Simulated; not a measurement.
# Y2P2O8, r2SCAN: a self-consistent calculation at fixed positions

Program: an electronic-structure code (development build), plane waves with its own PAW datasets. The cell is a slab in vacuum. It was generated, and needn't be a real material.

## Input

Lengths are in Å, energies in eV and positions fractional. Keys for the starting density, mixing and convergence are left out.

```yaml
crystal:
  lattice:
    - [5.71276, 0.0, 0.0]
    - [-2.582425, 5.142356, 0.0]
    - [0.0, 0.0, 14.265789]
  atoms:
    - { symbol: "Y", position: [0.530263, 0.782606, 0.30255] }
    - { symbol: "Y", position: [0.082232, 0.852156, 0.138566] }
    - { symbol: P, position: [0.590446, 0.323212, 0.139012] }
    - { symbol: P, position: [0.092075, 0.336361, 0.309559] }
    - { symbol: O, position: [0.316123, 0.262136, 0.086991] }
    - { symbol: O, position: [0.339054, 0.773333, 0.019862] }
    - { symbol: O, position: [0.508401, 0.07697, 0.203845] }
    - { symbol: O, position: [0.994492, 0.075022, 0.247295] }
    - { symbol: O, position: [0.845787, 0.907152, 0.032242] }
    - { symbol: O, position: [0.638027, 0.57385, 0.194079] }
    - { symbol: O, position: [0.131484, 0.59092, 0.255228] }
    - { symbol: O, position: [0.831473, 0.402585, 0.085934] }
kpoints:
  mp_grid: { grid: [4, 4, 1], shift: [0.5, 0.0, 0.0] }
magnetization:
  spin_polarized: false
scf:
  occupations: { method: gaussian, width: 0.0394 }
  lower_state_search: "off"
hamiltonian:
  pseudopotentials: { kind: paw }
  xc: r2scan
basis:
  ecutwfc: 500
```

## Result

- Free energy: -13784.9248 eV per cell, -1148.7437 eV per atom (its zero depends on the PAW datasets)
- Energy extrapolated to zero smearing: -13784.9167 eV per cell
- Valence electrons: 80
- k-points at the start of the run: 8
- Spin: not polarised

Electrons near each atom are the smooth valence density's integral over a sphere (radii in Å: Y 1.40, P 1.39, O 0.95). The spheres may overlap, only waves up to 11 Å⁻¹ are summed, and the values aren't ionic charges.

| Atom | Electrons |
|---|---|
| Y 1 | 8.92 |
| Y 2 | 9.05 |
| P 3 | 9.58 |
| P 4 | 6.40 |
| O 5 | 5.76 |
| O 6 | 5.19 |
| O 7 | 5.92 |
| O 8 | 5.82 |
| O 9 | 5.28 |
| O 10 | 5.94 |
| O 11 | 5.90 |
| O 12 | 5.95 |

Long-wave Fourier components of the smooth valence density, as its integral over the cell times exp(-iG·r), in electrons:

| h k l | d, Å | Re | Im |
|---|---|---|---|
| 0 0 1 | 14.266 | 30.7 | -57.0 |
| 0 0 2 | 7.133 | -17.0 | -25.2 |
| 0 1 0 | 5.142 | 3.72 | 8.18 |
| 1 0 0 | 5.105 | 0.25 | -2.32 |
| 1 -1 0 | 4.880 | 0.56 | -0.12 |
| 0 1 1 | 4.838 | 7.45 | 0.62 |
| 0 1 -1 | 4.838 | -1.00 | 3.00 |
| 1 0 1 | 4.807 | 0.34 | 0.51 |
| 1 0 -1 | 4.807 | 3.20 | -0.17 |
| 0 0 3 | 4.755 | 0.18 | 1.58 |
| 1 -1 1 | 4.617 | 1.50 | -11.5 |
| 1 -1 -1 | 4.617 | 0.80 | -10.5 |
| 0 1 2 | 4.171 | -2.90 | -1.97 |
| 0 1 -2 | 4.171 | 5.25 | -0.04 |

This state isn't known to be the ground state.
